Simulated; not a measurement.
# Si6Y3Au6, a composed functional: a self-consistent calculation at fixed positions

Program: an electronic-structure code (development build), plane waves with its own PAW datasets. The cell is a slab in vacuum. It was generated, and needn't be a real material.

## Input

Lengths are in Å, energies in eV and positions fractional. Keys for the starting density, mixing and convergence are left out.

```yaml
crystal:
  lattice:
    - [5.950564, 0.0, 0.0]
    - [-1.622615, 4.089825, 0.0]
    - [0.0, 0.0, 22.266145]
  atoms:
    - { symbol: Si, position: [0.453504, 0.253625, 0.155604] }
    - { symbol: Si, position: [0.157887, 0.137042, 0.34228] }
    - { symbol: Si, position: [0.848204, 0.051944, 0.50937] }
    - { symbol: Si, position: [0.180752, 0.591632, 0.01911] }
    - { symbol: Si, position: [0.913708, 0.500686, 0.195446] }
    - { symbol: Si, position: [0.582292, 0.371566, 0.391765] }
    - { symbol: "Y", position: [0.873457, 0.971161, 0.080276] }
    - { symbol: "Y", position: [0.526659, 0.842804, 0.263459] }
    - { symbol: "Y", position: [0.214312, 0.66974, 0.443372] }
    - { symbol: Au, position: [0.427981, 0.186708, 0.035594] }
    - { symbol: Au, position: [0.137918, 0.142045, 0.219447] }
    - { symbol: Au, position: [0.766603, 0.973364, 0.40344] }
    - { symbol: Au, position: [0.275453, 0.644194, 0.135939] }
    - { symbol: Au, position: [0.941314, 0.522333, 0.314154] }
    - { symbol: Au, position: [0.613458, 0.376013, 0.486926] }
kpoints:
  mp_grid: { grid: [3, 5, 1], shift: [0.0, 0.5, 0.0] }
magnetization:
  spin_polarized: false
scf:
  occupations: { method: fermi_dirac }
  lower_state_search: "off"
hamiltonian:
  pseudopotentials: { kind: paw }
  xc: { exchange: r2scan, correlation: pbe }
basis:
  ecutwfc: 500
```

## Result

- Free energy: -94383.1196 eV per cell, -6292.2080 eV per atom (its zero depends on the PAW datasets)
- Energy extrapolated to zero smearing: -94383.0021 eV per cell
- Valence electrons: 171
- k-points at the start of the run: 8
- Spin: not polarised

Electrons near each atom are the smooth valence density's integral over a sphere (radii in Å: Si 1.40, Y 1.40, Au 1.40). The spheres may overlap, only waves up to 11 Å⁻¹ are summed, and the values aren't ionic charges.

| Atom | Electrons |
|---|---|
| Si 1 | 3.71 |
| Si 2 | 3.38 |
| Si 3 | 3.26 |
| Si 4 | 3.10 |
| Si 5 | 3.45 |
| Si 6 | 4.03 |
| Y 7 | 8.64 |
| Y 8 | 8.67 |
| Y 9 | 8.70 |
| Au 10 | 17.82 |
| Au 11 | 18.14 |
| Au 12 | 18.19 |
| Au 13 | 18.17 |
| Au 14 | 17.97 |
| Au 15 | 18.14 |

Long-wave Fourier components of the smooth valence density, as its integral over the cell times exp(-iG·r), in electrons:

| h k l | d, Å | Re | Im |
|---|---|---|---|
| 0 0 1 | 22.266 | -10.6 | -99.0 |
| 0 0 2 | 11.133 | 14.2 | 0.13 |
| 0 0 3 | 7.422 | -9.74 | -32.2 |
| 0 0 4 | 5.566 | 13.4 | 2.50 |
| 1 0 0 | 5.531 | -1.16 | -4.32 |
| 1 0 1 | 5.368 | -14.8 | -51.6 |
| 1 0 -1 | 5.368 | 4.66 | -23.5 |
| 1 0 2 | 4.954 | -63.6 | 24.4 |
| 1 0 -2 | 4.954 | 2.48 | 5.04 |
| 0 0 5 | 4.453 | -3.39 | -23.3 |
| 1 0 3 | 4.435 | 17.7 | 24.6 |
| 1 0 -3 | 4.435 | -0.22 | -2.03 |
| 0 1 0 | 4.090 | 0.69 | -10.7 |
| 1 -1 0 | 4.087 | -5.76 | -1.08 |

This state isn't known to be the ground state.
